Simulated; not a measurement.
# Si4Hf4, r2SCAN: a self-consistent calculation at fixed positions

Program: an electronic-structure code (development build), plane waves with its own PAW datasets. The cell is strained, with displaced atoms. It was generated, and needn't be a real material.

## Input

Lengths are in Å, energies in eV and positions fractional. Keys for the starting density, mixing and convergence are left out.

```yaml
crystal:
  lattice:
    - [7.081246, -0.097964, 0.007941]
    - [-0.053639, 3.875853, -0.123836]
    - [0.00602, -0.171472, 5.067028]
  atoms:
    - { symbol: Si, position: [0.073127, 0.247349, 0.63902] }
    - { symbol: Si, position: [0.444301, 0.740899, 0.133698] }
    - { symbol: Si, position: [0.513501, 0.178292, 0.853726] }
    - { symbol: Si, position: [0.938183, 0.690298, 0.398343] }
    - { symbol: Hf, position: [0.145636, 0.276881, 0.170815] }
    - { symbol: Hf, position: [0.31963, 0.620397, 0.607173] }
    - { symbol: Hf, position: [0.688066, 0.162792, 0.348091] }
    - { symbol: Hf, position: [0.816662, 0.737983, 0.861812] }
kpoints:
  mp_grid: { grid: [3, 5, 4], shift: [0.5, 0.5, 0.0] }
magnetization:
  spin_polarized: false
scf:
  occupations: { method: fermi_dirac }
  lower_state_search: "off"
hamiltonian:
  pseudopotentials: { kind: paw }
  xc: r2scan
basis:
  ecutwfc: 500
```

## Result

- Free energy: -65491.3819 eV per cell, -8186.4227 eV per atom (its zero depends on the PAW datasets)
- Energy extrapolated to zero smearing: -65491.3384 eV per cell
- Valence electrons: 120
- k-points at the start of the run: 31
- Spin: not polarised

Electrons near each atom are the smooth valence density's integral over a sphere (radii in Å: Si 1.40, Hf 1.40). The spheres may overlap, only waves up to 11 Å⁻¹ are summed, and the values aren't ionic charges.

| Atom | Electrons |
|---|---|
| Si 1 | 4.07 |
| Si 2 | 3.75 |
| Si 3 | 3.69 |
| Si 4 | 4.01 |
| Hf 5 | 24.27 |
| Hf 6 | 24.38 |
| Hf 7 | 24.11 |
| Hf 8 | 24.03 |

Long-wave Fourier components of the smooth valence density, as its integral over the cell times exp(-iG·r), in electrons:

| h k l | d, Å | Re | Im |
|---|---|---|---|
| 1 0 0 | 7.079 | 4.77 | 2.30 |
| 0 0 1 | 5.059 | -5.76 | -6.29 |
| 1 0 1 | 4.118 | 16.5 | 3.90 |
| 1 0 -1 | 4.114 | 18.5 | 11.3 |
| 0 1 0 | 3.868 | -9.09 | -3.08 |
| 2 0 0 | 3.540 | -38.8 | -2.42 |
| 1 -1 0 | 3.435 | 4.34 | 26.1 |
| 1 1 0 | 3.356 | -7.38 | 19.4 |
| 0 1 -1 | 3.175 | 49.4 | 15.8 |
| 0 1 1 | 2.980 | -41.6 | -10.7 |
| 1 -1 1 | 2.923 | 37.8 | -1.27 |
| 2 0 1 | 2.901 | -34.1 | -4.27 |
| 2 0 -1 | 2.899 | 46.5 | -1.18 |
| 1 1 -1 | 2.872 | -30.1 | -15.1 |

This state isn't known to be the ground state.
